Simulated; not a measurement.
# O8V2Yb2, PBEsol +U: a self-consistent calculation at fixed positions

Program: an electronic-structure code (development build), plane waves with its own PAW datasets. The cell is strained, with displaced atoms. It was generated, and needn't be a real material.

## Input

Lengths are in Å, energies in eV and positions fractional. Keys for the starting density, mixing and convergence are left out.

```yaml
crystal:
  lattice:
    - [-3.3783248, 3.3265429, 2.94891046]
    - [3.44582152, -3.30500139, 3.00084058]
    - [3.44723356, 3.37391016, -2.92456821]
  atoms:
    - { symbol: O, position: [0.54192139, 0.35800227, 0.21131343] }
    - { symbol: O, position: [0.09888624, 0.4257182, 0.31035078] }
    - { symbol: O, position: [0.14734902, 0.36384418, 0.80463936] }
    - { symbol: O, position: [0.12130456, 0.80894718, 0.6998433] }
    - { symbol: O, position: [0.19255738, 0.89737128, 0.31000546] }
    - { symbol: O, position: [0.65524379, 0.46361042, 0.80090217] }
    - { symbol: O, position: [0.58394268, 0.89953705, 0.67677094] }
    - { symbol: O, position: [0.63580746, 0.83457728, 0.18334927] }
    - { symbol: V, position: [0.50811837, 0.51604408, 0.02210492] }
    - { symbol: V, position: [0.25557835, 0.74627458, 0.50709256] }
    - { symbol: Yb, position: [0.00578164, 0.00770016, 0.0133752] }
    - { symbol: Yb, position: [0.74724529, 0.24246289, 0.48819663] }
kpoints:
  mp_grid: { grid: [4, 4, 4], shift: [0.0, 0.0, 0.5] }
magnetization:
  spin_polarized: false
scf:
  occupations: { method: methfessel_paxton, width: 0.0462 }
hamiltonian:
  pseudopotentials: { kind: paw }
  xc: pbesol
  hubbard:
    projectors: all-electron-ortho-atomic
    sites:
      - { species: V, l: d, u_eff: 4.21 }
      - { species: Yb, l: f, u_eff: 2.84 }
basis:
  ecutwfc: 420
```

## Result

- Free energy: -37605.8951 eV per cell, -3133.8246 eV per atom (its zero depends on the PAW datasets)
- Energy extrapolated to zero smearing: -37605.8952 eV per cell
- Valence electrons: 122
- k-points at the start of the run: 32
- Spin: not polarised

Electrons near each atom are the smooth valence density's integral over a sphere (radii in Å: O 0.95, V 1.40, Yb 1.40). The spheres may overlap, only waves up to 11 Å⁻¹ are summed, and the values aren't ionic charges.

| Atom | Electrons |
|---|---|
| O 1 | 5.94 |
| O 2 | 6.00 |
| O 3 | 5.79 |
| O 4 | 5.93 |
| O 5 | 5.87 |
| O 6 | 5.72 |
| O 7 | 6.06 |
| O 8 | 6.04 |
| V 9 | 16.55 |
| V 10 | 18.00 |
| Yb 11 | 22.24 |
| Yb 12 | 22.38 |

Eigenvalues of the Hubbard occupation matrices (for one spin):

- V 9 3d: 0.29 0.30 0.35 0.37 0.39
- V 10 3d: 0.30 0.31 0.36 0.38 0.40
- Yb 11 4f: 0.68 0.99 0.99 0.99 1.00 1.00 1.00
- Yb 12 4f: 0.67 0.98 0.99 0.99 1.00 1.00 1.00

Long-wave Fourier components of the smooth valence density, as its integral over the cell times exp(-iG·r), in electrons:

| h k l | d, Å | Re | Im |
|---|---|---|---|
| 0 0 1 | 4.853 | -1.21 | -4.11 |
| 1 -1 0 | 4.756 | -1.33 | 1.87 |
| 0 1 0 | 4.553 | 6.56 | -5.25 |
| 1 0 0 | 4.463 | 5.84 | 5.64 |
| 1 0 -1 | 4.454 | 5.92 | -6.59 |
| 0 1 -1 | 4.433 | 7.49 | 6.93 |
| 1 -1 -1 | 3.445 | 57.8 | 2.74 |
| 1 -1 1 | 3.350 | 56.5 | -2.48 |
| 1 1 -1 | 2.974 | -1.85 | -0.39 |
| 0 1 1 | 2.768 | 0.65 | 3.24 |
| 1 -2 0 | 2.725 | 2.47 | -3.75 |
| 1 0 1 | 2.723 | 5.44 | -2.62 |
| 1 0 -2 | 2.716 | 4.55 | 1.76 |
| 2 -1 -1 | 2.688 | 5.25 | 1.28 |

This state isn't known to be the ground state.
